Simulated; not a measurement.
# Rb2C2Au2, a composed functional: a self-consistent calculation at fixed positions

Program: an electronic-structure code (development build), plane waves with its own PAW datasets. The cell is a known structure type with other elements put in, at an estimated volume. It was generated, and needn't be a real material.

## Input

Lengths are in Å, energies in eV and positions fractional. Keys for the starting density, mixing and convergence are left out.

```yaml
crystal:
  lattice:
    - [4.235702, 0.0, 0.0]
    - [-2.117851, 3.668226, 0.0]
    - [0.0, 0.0, 9.38884]
  atoms:
    - { symbol: Rb, position: [0.0, 0.0, 0.0] }
    - { symbol: Rb, position: [0.0, 0.0, 0.5] }
    - { symbol: C, position: [0.3333, 0.6667, 0.75] }
    - { symbol: C, position: [0.6666, 0.3333, 0.25] }
    - { symbol: Au, position: [0.3333, 0.6667, 0.25] }
    - { symbol: Au, position: [0.6666, 0.3333, 0.75] }
kpoints:
  mp_grid: { grid: [5, 5, 2], shift: [0.0, 0.0, 0.5] }
magnetization:
  spin_polarized: false
scf:
  occupations: { method: cold, width: 0.2536 }
  lower_state_search: "off"
hamiltonian:
  pseudopotentials: { kind: paw }
  xc:
    exchange: { pbe: { weight: 1.0, kappa: 1.243, mu: 0.1052 } }
    correlation: pbesol
basis:
  ecutwfc: 420
```

## Result

- Free energy: -32853.6478 eV per cell, -5475.6080 eV per atom (its zero depends on the PAW datasets)
- Energy extrapolated to zero smearing: -32853.6343 eV per cell
- Valence electrons: 64
- k-points at the start of the run: 9
- Spin: not polarised

Electrons near each atom are the smooth valence density's integral over a sphere (radii in Å: Rb 1.40, C 1.06, Au 1.40). The spheres may overlap, only waves up to 11 Å⁻¹ are summed, and the values aren't ionic charges.

| Atom | Electrons |
|---|---|
| Rb 1 | 7.48 |
| Rb 2 | 7.48 |
| C 3 | 3.14 |
| C 4 | 3.14 |
| Au 5 | 17.72 |
| Au 6 | 17.72 |

Long-wave Fourier components of the smooth valence density, as its integral over the cell times exp(-iG·r), in electrons:

| h k l | d, Å | Re | Im |
|---|---|---|---|
| 0 0 2 | 4.694 | -24.8 | 0.00 |
| 0 1 0 | 3.668 | -5.85 | 0.00 |
| 1 0 0 | 3.668 | -5.86 | -0.01 |
| 1 -1 0 | 3.668 | -5.86 | -0.01 |
| 0 1 1 | 3.417 | 18.0 | 0.00 |
| 0 1 -1 | 3.417 | -18.0 | 0.00 |
| 1 0 1 | 3.417 | -18.0 | -0.01 |
| 1 0 -1 | 3.417 | 18.0 | 0.01 |
| 1 -1 1 | 3.417 | 18.0 | 0.01 |
| 1 -1 -1 | 3.417 | -18.0 | -0.01 |
| 0 1 2 | 2.890 | 21.3 | 0.00 |
| 0 1 -2 | 2.890 | 21.3 | 0.00 |
| 1 0 2 | 2.890 | 21.3 | 0.00 |
| 1 0 -2 | 2.890 | 21.3 | 0.00 |

This state isn't known to be the ground state.
